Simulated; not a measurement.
# F4I2Pb2Ba2, a composed functional: a self-consistent calculation at fixed positions

Program: an electronic-structure code (development build), plane waves with its own PAW datasets. The cell is a known structure type with other elements put in, at an estimated volume. It was generated, and needn't be a real material.

## Input

Lengths are in Å, energies in eV and positions fractional. Keys for the starting density, mixing and convergence are left out.

```yaml
crystal:
  lattice:
    - [6.054036, 0.0, 0.0]
    - [3.027018, -7.016805, 0.0]
    - [0.0, 0.0, -5.825853]
  atoms:
    - { symbol: F, position: [0.251, 0.0, 0.0] }
    - { symbol: F, position: [0.749, 0.0, 0.5] }
    - { symbol: F, position: [0.749, 0.0, 0.0] }
    - { symbol: F, position: [0.251, 0.0, 0.5] }
    - { symbol: I, position: [0.748, 0.504, 0.75] }
    - { symbol: I, position: [0.252, 0.496, 0.25] }
    - { symbol: Pb, position: [0.0689, 0.8622, 0.75] }
    - { symbol: Pb, position: [0.9311, 0.1378, 0.25] }
    - { symbol: Ba, position: [0.3971, 0.2058, 0.75] }
    - { symbol: Ba, position: [0.6029, 0.7942, 0.25] }
kpoints:
  mp_grid: { grid: [3, 3, 3], shift: [0.0, 0.0, 0.0] }
magnetization:
  spin_polarized: false
scf:
  occupations: { method: fermi_dirac, width: 0.0338 }
  lower_state_search: "off"
hamiltonian:
  pseudopotentials: { kind: paw }
  xc: { exchange: { pbe: 0.86, rpw86: 0.14 }, correlation: lda }
basis:
  ecutwfc: 420
```

## Result

- Free energy: -54518.6591 eV per cell, -5451.8659 eV per atom (its zero depends on the PAW datasets)
- Energy extrapolated to zero smearing: -54518.6406 eV per cell
- Valence electrons: 110
- k-points at the start of the run: 8
- Spin: not polarised

Electrons near each atom are the smooth valence density's integral over a sphere (radii in Å: F 0.96, I 1.40, Pb 1.40, Ba 1.40). The spheres may overlap, only waves up to 11 Å⁻¹ are summed, and the values aren't ionic charges.

| Atom | Electrons |
|---|---|
| F 1 | 6.78 |
| F 2 | 6.78 |
| F 3 | 6.78 |
| F 4 | 6.78 |
| I 5 | 15.18 |
| I 6 | 15.18 |
| Pb 7 | 12.00 |
| Pb 8 | 12.00 |
| Ba 9 | 7.41 |
| Ba 10 | 7.41 |

Long-wave Fourier components of the smooth valence density, as its integral over the cell times exp(-iG·r), in electrons:

| h k l | d, Å | Re | Im |
|---|---|---|---|
| 0 1 0 | 7.017 | 16.2 | 0.00 |
| 1 0 0 | 5.559 | 8.93 | 0.00 |
| 1 1 0 | 5.559 | 8.93 | 0.00 |
| 0 1 1 | 4.482 | -4.94 | 0.00 |
| 0 1 -1 | 4.482 | 4.94 | 0.00 |
| 1 0 1 | 4.022 | -10.7 | 0.00 |
| 1 0 -1 | 4.022 | 10.7 | 0.00 |
| 1 1 1 | 4.022 | 10.7 | 0.00 |
| 1 1 -1 | 4.022 | -10.7 | 0.00 |
| 1 2 0 | 3.702 | 8.86 | 0.00 |
| 1 -1 0 | 3.702 | 8.86 | 0.00 |
| 0 2 0 | 3.508 | 36.2 | 0.00 |
| 1 2 1 | 3.124 | -43.0 | 0.00 |
| 1 2 -1 | 3.124 | 43.0 | 0.00 |

This state isn't known to be the ground state.
